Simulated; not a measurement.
# Mo2O8Br2Ni2, PBE +U: a self-consistent calculation at fixed positions

Program: an electronic-structure code (development build), plane waves with its own PAW datasets. The cell is a known structure type with other elements put in, at an estimated volume. It was generated, and needn't be a real material.

## Input

Lengths are in Å, energies in eV and positions fractional. Keys for the starting density, mixing and convergence are left out.

```yaml
crystal:
  lattice:
    - [6.73902406, 0.0, 0.0]
    - [0.0, 6.73902406, 0.0]
    - [0.0, 0.0, 5.1299006]
  atoms:
    - { symbol: Mo, position: [0.75, 0.25, 0.0], spin: 2.0 }
    - { symbol: Mo, position: [0.25, 0.75, 0.0], spin: 2.0 }
    - { symbol: O, position: [0.25, 0.9608, 0.2067] }
    - { symbol: O, position: [0.5392, 0.25, 0.2067] }
    - { symbol: O, position: [0.25, 0.5392, 0.2067] }
    - { symbol: O, position: [0.9608, 0.25, 0.2067] }
    - { symbol: O, position: [0.75, 0.0392, 0.7933] }
    - { symbol: O, position: [0.0392, 0.75, 0.7933] }
    - { symbol: O, position: [0.75, 0.4608, 0.7933] }
    - { symbol: O, position: [0.4608, 0.75, 0.7933] }
    - { symbol: Br, position: [0.25, 0.25, 0.7091] }
    - { symbol: Br, position: [0.75, 0.75, 0.2909] }
    - { symbol: Ni, position: [0.25, 0.25, 0.2704], spin: -2.0 }
    - { symbol: Ni, position: [0.75, 0.75, 0.7296], spin: -2.0 }
kpoints:
  mp_grid: { grid: [3, 3, 4], shift: [0.0, 0.0, 0.0] }
magnetization:
  spin_polarized: true
scf:
  occupations: { method: tetrahedron }
hamiltonian:
  pseudopotentials: { kind: paw }
  xc: pbe
  hubbard:
    projectors: all-electron-ortho-atomic
    sites:
      - { species: Mo, l: d, u_eff: 1.13 }
      - { species: Ni, l: d, u_eff: 1.56 }
total_charge: 2
basis:
  ecutwfc: 420
```

## Result

- Free energy: -31698.6652 eV per cell, -2264.1904 eV per atom (its zero depends on the PAW datasets)
- Valence electrons: 124
- k-points at the start of the run: 19 (the crystal's symmetry wasn't imposed)
- Spin: collinear
- Total spin moment of the cell: about -5.3 μB

Electrons near each atom are the smooth valence density's integral over a sphere (radii in Å: Mo 1.40, O 0.95, Br 1.40, Ni 1.38). The spheres may overlap, only waves up to 11 Å⁻¹ are summed, and the values aren't ionic charges. The spin moments are the program's own, from other spheres that don't overlap.

| Atom | Electrons | Spin moment, μB |
|---|---|---|
| Mo 1 | 14.20 | 0.00 |
| Mo 2 | 14.20 | 0.00 |
| O 3 | 5.65 | -0.10 |
| O 4 | 5.65 | -0.10 |
| O 5 | 5.65 | -0.10 |
| O 6 | 5.65 | -0.10 |
| O 7 | 5.65 | -0.17 |
| O 8 | 5.65 | -0.17 |
| O 9 | 5.65 | -0.17 |
| O 10 | 5.65 | -0.17 |
| Br 11 | 5.83 | -0.38 |
| Br 12 | 5.83 | -0.52 |
| Ni 13 | 17.72 | -0.73 |
| Ni 14 | 17.70 | -1.76 |

Long-wave Fourier components of the smooth valence density, as its integral over the cell times exp(-iG·r), in electrons:

| h k l | d, Å | Re | Im |
|---|---|---|---|
| 0 0 1 | 5.130 | 26.4 | 0.04 |
| 1 1 0 | 4.765 | -9.42 | 0.00 |
| 1 -1 0 | 4.765 | 9.42 | 0.00 |
| 0 1 1 | 4.082 | -36.5 | 0.00 |
| 0 1 -1 | 4.082 | 36.5 | 0.00 |
| 1 0 1 | 4.082 | -36.5 | 0.00 |
| 1 0 -1 | 4.082 | 36.5 | 0.00 |
| 1 1 1 | 3.491 | 25.0 | -0.01 |
| 1 1 -1 | 3.491 | 25.0 | 0.01 |
| 1 -1 1 | 3.491 | -25.0 | 0.01 |
| 1 -1 -1 | 3.491 | -25.0 | -0.01 |
| 0 2 0 | 3.369 | -53.3 | 0.00 |
| 2 0 0 | 3.369 | -53.3 | 0.00 |
| 0 2 1 | 2.816 | -9.88 | 0.00 |

This state isn't known to be the ground state.
